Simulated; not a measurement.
# Zn3Pr, r2SCAN: a self-consistent calculation at fixed positions

Program: an electronic-structure code (development build), plane waves with its own PAW datasets. The cell is a known structure type with other elements put in, then strained and with its atoms displaced. It was generated, and needn't be a real material.

## Input

Lengths are in Å, energies in eV and positions fractional. Keys for the starting density, mixing and convergence are left out.

```yaml
crystal:
  lattice:
    - [4.040322, 0.002397, 0.042602]
    - [0.002397, 4.027834, -0.037423]
    - [0.042602, -0.037423, 4.062954]
  atoms:
    - { symbol: Zn, position: [0.990199, 0.501643, 0.487576] }
    - { symbol: Zn, position: [0.507714, 0.01701, 0.458586] }
    - { symbol: Zn, position: [0.539025, 0.490983, 0.989606] }
    - { symbol: Pr, position: [0.031515, 0.994516, 0.022694] }
kpoints:
  mp_grid: { grid: [5, 5, 5], shift: [0.5, 0.5, 0.5] }
magnetization:
  spin_polarized: true
scf:
  occupations: { method: fermi_dirac, width: 0.1064 }
hamiltonian:
  pseudopotentials: { kind: paw }
  xc: r2scan
basis:
  ecutwfc: 500
```

## Result

- Free energy: -16924.9082 eV per cell, -4231.2270 eV per atom (its zero depends on the PAW datasets)
- Energy extrapolated to zero smearing: -16924.8434 eV per cell
- Valence electrons: 49
- k-points at the start of the run: 63
- Spin: collinear
- Total spin moment of the cell: about 2.6 μB

Electrons near each atom are the smooth valence density's integral over a sphere (radii in Å: Zn 1.40, Pr 1.40). The spheres may overlap, only waves up to 11 Å⁻¹ are summed, and the values aren't ionic charges. The spin moments are the program's own, from other spheres that don't overlap.

| Atom | Electrons | Spin moment, μB |
|---|---|---|
| Zn 1 | 11.43 | 0.05 |
| Zn 2 | 11.44 | 0.04 |
| Zn 3 | 11.45 | 0.06 |
| Pr 4 | 10.73 | 2.00 |

Long-wave Fourier components of the smooth valence density, as its integral over the cell times exp(-iG·r), in electrons:

| h k l | d, Å | Re | Im |
|---|---|---|---|
| 0 0 1 | 4.062 | -1.49 | -3.81 |
| 1 0 0 | 4.040 | -1.64 | 1.87 |
| 0 1 0 | 4.027 | -1.83 | -1.21 |
| 1 0 1 | 2.895 | -3.28 | 0.33 |
| 0 1 -1 | 2.887 | -2.56 | 3.25 |
| 1 1 0 | 2.854 | -3.14 | -1.54 |
| 1 -1 0 | 2.850 | -3.51 | -4.70 |
| 1 0 -1 | 2.835 | -3.06 | -0.12 |
| 0 1 1 | 2.834 | -2.96 | -2.27 |
| 1 -1 1 | 2.364 | 24.4 | 0.34 |
| 1 1 1 | 2.337 | 24.7 | -0.25 |
| 1 1 -1 | 2.333 | 24.2 | -4.99 |
| 1 -1 -1 | 2.303 | 24.1 | -4.37 |
| 0 0 2 | 2.031 | 20.7 | 4.31 |

This state isn't known to be the ground state. An open f shell has many self-consistent states, and a run often ends in a higher one.
